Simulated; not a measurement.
# F6YbSr2Re, a composed functional: a self-consistent calculation at fixed positions

Program: an electronic-structure code (development build), plane waves with its own PAW datasets. The cell is a known structure type with other elements put in, at an estimated volume. It was generated, and needn't be a real material.

## Input

Lengths are in Å, energies in eV and positions fractional. Keys for the starting density, mixing and convergence are left out.

```yaml
crystal:
  lattice:
    - [0.0, 4.276325, 4.276325]
    - [4.276325, 0.0, 4.276325]
    - [4.276325, 4.276325, 0.0]
  atoms:
    - { symbol: F, position: [0.75, 0.25, 0.25] }
    - { symbol: F, position: [0.25, 0.75, 0.25] }
    - { symbol: F, position: [0.25, 0.75, 0.75] }
    - { symbol: F, position: [0.75, 0.25, 0.75] }
    - { symbol: F, position: [0.25, 0.25, 0.75] }
    - { symbol: F, position: [0.75, 0.75, 0.25] }
    - { symbol: Yb, position: [0.5, 0.5, 0.5] }
    - { symbol: Sr, position: [0.25, 0.25, 0.25] }
    - { symbol: Sr, position: [0.75, 0.75, 0.75] }
    - { symbol: Re, position: [0.0, 0.0, 0.0] }
kpoints:
  mp_grid: { grid: [4, 4, 4], shift: [0.0, 0.0, 0.0] }
magnetization:
  spin_polarized: false
scf:
  occupations: { method: fermi_dirac }
  lower_state_search: "off"
hamiltonian:
  pseudopotentials: { kind: paw }
  xc:
    exchange: { pbe: { weight: 1.0, kappa: 0.522, mu: 0.2005 } }
    correlation: pbe
basis:
  ecutwfc: 420
```

## Result

- Free energy: -36476.2913 eV per cell, -3647.6291 eV per atom (its zero depends on the PAW datasets)
- Energy extrapolated to zero smearing: -36476.1877 eV per cell
- Valence electrons: 101
- k-points at the start of the run: 8
- Spin: not polarised

Electrons near each atom are the smooth valence density's integral over a sphere (radii in Å: F 0.96, Yb 1.40, Sr 1.40, Re 1.40). The spheres may overlap, only waves up to 11 Å⁻¹ are summed, and the values aren't ionic charges.

| Atom | Electrons |
|---|---|
| F 1 | 6.73 |
| F 2 | 6.73 |
| F 3 | 6.73 |
| F 4 | 6.73 |
| F 5 | 6.73 |
| F 6 | 6.73 |
| Yb 7 | 22.63 |
| Sr 8 | 7.95 |
| Sr 9 | 7.95 |
| Re 10 | 13.78 |

Long-wave Fourier components of the smooth valence density, as its integral over the cell times exp(-iG·r), in electrons:

| h k l | d, Å | Re | Im |
|---|---|---|---|
| 0 0 1 | 4.938 | -8.50 | 0.00 |
| 0 1 0 | 4.938 | -8.50 | 0.00 |
| 1 0 0 | 4.938 | -8.50 | 0.00 |
| 1 1 1 | 4.938 | -8.50 | 0.00 |
| 0 1 1 | 4.276 | 30.2 | 0.00 |
| 1 0 1 | 4.276 | 30.2 | 0.00 |
| 1 1 0 | 4.276 | 30.2 | 0.00 |
| 1 2 1 | 3.024 | 23.4 | 0.00 |
| 2 1 1 | 3.024 | 23.4 | 0.00 |
| 0 1 -1 | 3.024 | 23.4 | 0.00 |
| 1 0 -1 | 3.024 | 23.4 | 0.00 |
| 1 1 2 | 3.024 | 23.4 | 0.00 |
| 1 -1 0 | 3.024 | 23.4 | 0.00 |
| 0 1 2 | 2.579 | -8.10 | 0.00 |

This state isn't known to be the ground state.
